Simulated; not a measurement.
# SrTe, PBE: a self-consistent calculation at fixed positions

Program: an electronic-structure code (development build), plane waves with its own PAW datasets. The cell matches entry 9008730 of the Crystallography Open Database, at 1.036 times its volume per atom.

## Input

Lengths are in Å, energies in eV and positions fractional. Keys for the starting density, mixing and convergence are left out.

```yaml
crystal:
  lattice:
    - [0.0, 3.273692, 3.273692]
    - [3.273692, 0.0, 3.273692]
    - [3.273692, 3.273692, 0.0]
  atoms:
    - { symbol: Sr, position: [0.0, 0.0, 0.0] }
    - { symbol: Te, position: [0.5, 0.5, 0.5] }
kpoints:
  mp_grid: { grid: [5, 5, 5], shift: [0.0, 0.0, 0.0] }
magnetization:
  spin_polarized: false
scf:
  occupations: { method: fermi_dirac }
  lower_state_search: "off"
hamiltonian:
  pseudopotentials: { kind: paw }
  xc: pbe
basis:
  ecutwfc: 420
```

## Result

- Free energy: -10527.6269 eV per cell, -5263.8135 eV per atom (its zero depends on the PAW datasets)
- Energy extrapolated to zero smearing: -10527.6269 eV per cell
- Valence electrons: 26
- k-points at the start of the run: 10
- Spin: not polarised

Electrons near each atom are the smooth valence density's integral over a sphere (radii in Å: Sr 1.40, Te 1.40). The spheres may overlap, only waves up to 11 Å⁻¹ are summed, and the values aren't ionic charges.

| Atom | Electrons |
|---|---|
| Sr 1 | 8.04 |
| Te 2 | 14.26 |

Long-wave Fourier components of the smooth valence density, as its integral over the cell times exp(-iG·r), in electrons:

| h k l | d, Å | Re | Im |
|---|---|---|---|
| 0 0 1 | 3.780 | -5.47 | 0.00 |
| 0 1 0 | 3.780 | -5.47 | 0.00 |
| 1 0 0 | 3.780 | -5.47 | 0.00 |
| 1 1 1 | 3.780 | -5.47 | 0.00 |
| 0 1 1 | 3.274 | 15.3 | 0.00 |
| 1 0 1 | 3.274 | 15.3 | 0.00 |
| 1 1 0 | 3.274 | 15.3 | 0.00 |
| 1 2 1 | 2.315 | 10.3 | 0.00 |
| 2 1 1 | 2.315 | 10.3 | 0.00 |
| 0 1 -1 | 2.315 | 10.3 | 0.00 |
| 1 0 -1 | 2.315 | 10.3 | 0.00 |
| 1 1 2 | 2.315 | 10.3 | 0.00 |
| 1 -1 0 | 2.315 | 10.3 | 0.00 |
| 1 1 -1 | 1.974 | -3.54 | 0.00 |

This state isn't known to be the ground state.
